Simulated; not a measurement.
# BiP2O8Rb, PBE: a self-consistent calculation at fixed positions

Program: an electronic-structure code (development build), plane waves with its own PAW datasets. The cell is a known structure type with other elements put in, then strained and with its atoms displaced. It was generated, and needn't be a real material.

## Input

Lengths are in Å, energies in eV and positions fractional. Keys for the starting density, mixing and convergence are left out.

```yaml
crystal:
  lattice:
    - [4.875646, -0.004938, 0.002067]
    - [-2.4421, 4.21154, 0.000724]
    - [0.003953, 0.003881, 9.285886]
  atoms:
    - { symbol: Bi, position: [0.009495, 0.967274, 0.509] }
    - { symbol: P, position: [0.340589, 0.686636, 0.693255] }
    - { symbol: P, position: [0.652119, 0.353662, 0.30083] }
    - { symbol: O, position: [0.360906, 0.663254, 0.849749] }
    - { symbol: O, position: [0.670732, 0.341923, 0.160707] }
    - { symbol: O, position: [0.335178, 0.064917, 0.380223] }
    - { symbol: O, position: [0.977576, 0.321256, 0.389652] }
    - { symbol: O, position: [0.69478, 0.628704, 0.381754] }
    - { symbol: O, position: [0.631461, 0.916565, 0.618074] }
    - { symbol: O, position: [0.00074, 0.696192, 0.643222] }
    - { symbol: O, position: [0.318124, 0.368523, 0.628732] }
    - { symbol: Rb, position: [0.00969, 0.987718, 0.997917] }
kpoints:
  mp_grid: { grid: [4, 4, 2], shift: [0.5, 0.0, 0.0] }
magnetization:
  spin_polarized: false
scf:
  occupations: { method: methfessel_paxton, width: 0.0836 }
  lower_state_search: "off"
hamiltonian:
  pseudopotentials: { kind: paw }
  xc: pbe
basis:
  ecutwfc: 420
```

## Result

- Free energy: -21710.5206 eV per cell, -1809.2101 eV per atom (its zero depends on the PAW datasets)
- Energy extrapolated to zero smearing: -21710.5206 eV per cell
- Valence electrons: 82
- k-points at the start of the run: 16
- Spin: not polarised

Electrons near each atom are the smooth valence density's integral over a sphere (radii in Å: Bi 1.40, P 1.39, O 0.95, Rb 1.40). The spheres may overlap, only waves up to 11 Å⁻¹ are summed, and the values aren't ionic charges.

| Atom | Electrons |
|---|---|
| Bi 1 | 13.97 |
| P 2 | 9.36 |
| P 3 | 9.95 |
| O 4 | 5.91 |
| O 5 | 6.12 |
| O 6 | 5.96 |
| O 7 | 5.66 |
| O 8 | 6.07 |
| O 9 | 6.05 |
| O 10 | 5.90 |
| O 11 | 5.87 |
| Rb 12 | 7.43 |

Long-wave Fourier components of the smooth valence density, as its integral over the cell times exp(-iG·r), in electrons:

| h k l | d, Å | Re | Im |
|---|---|---|---|
| 0 0 1 | 9.286 | -27.0 | 1.69 |
| 0 0 2 | 4.643 | 9.07 | -0.76 |
| 1 -1 0 | 4.223 | 12.4 | -4.46 |
| 1 0 0 | 4.215 | 7.28 | -0.24 |
| 0 1 0 | 4.209 | 5.57 | 3.51 |
| 1 -1 1 | 3.844 | -22.1 | 3.64 |
| 1 -1 -1 | 3.844 | 6.68 | 1.01 |
| 1 0 1 | 3.840 | 5.82 | -0.15 |
| 1 0 -1 | 3.837 | -18.6 | 0.11 |
| 0 1 1 | 3.835 | -20.8 | -0.25 |
| 0 1 -1 | 3.832 | 10.4 | -2.32 |
| 1 -1 2 | 3.124 | 12.4 | -1.18 |
| 1 -1 -2 | 3.123 | 16.4 | 0.16 |
| 1 0 2 | 3.123 | 18.6 | -1.19 |

This state isn't known to be the ground state.
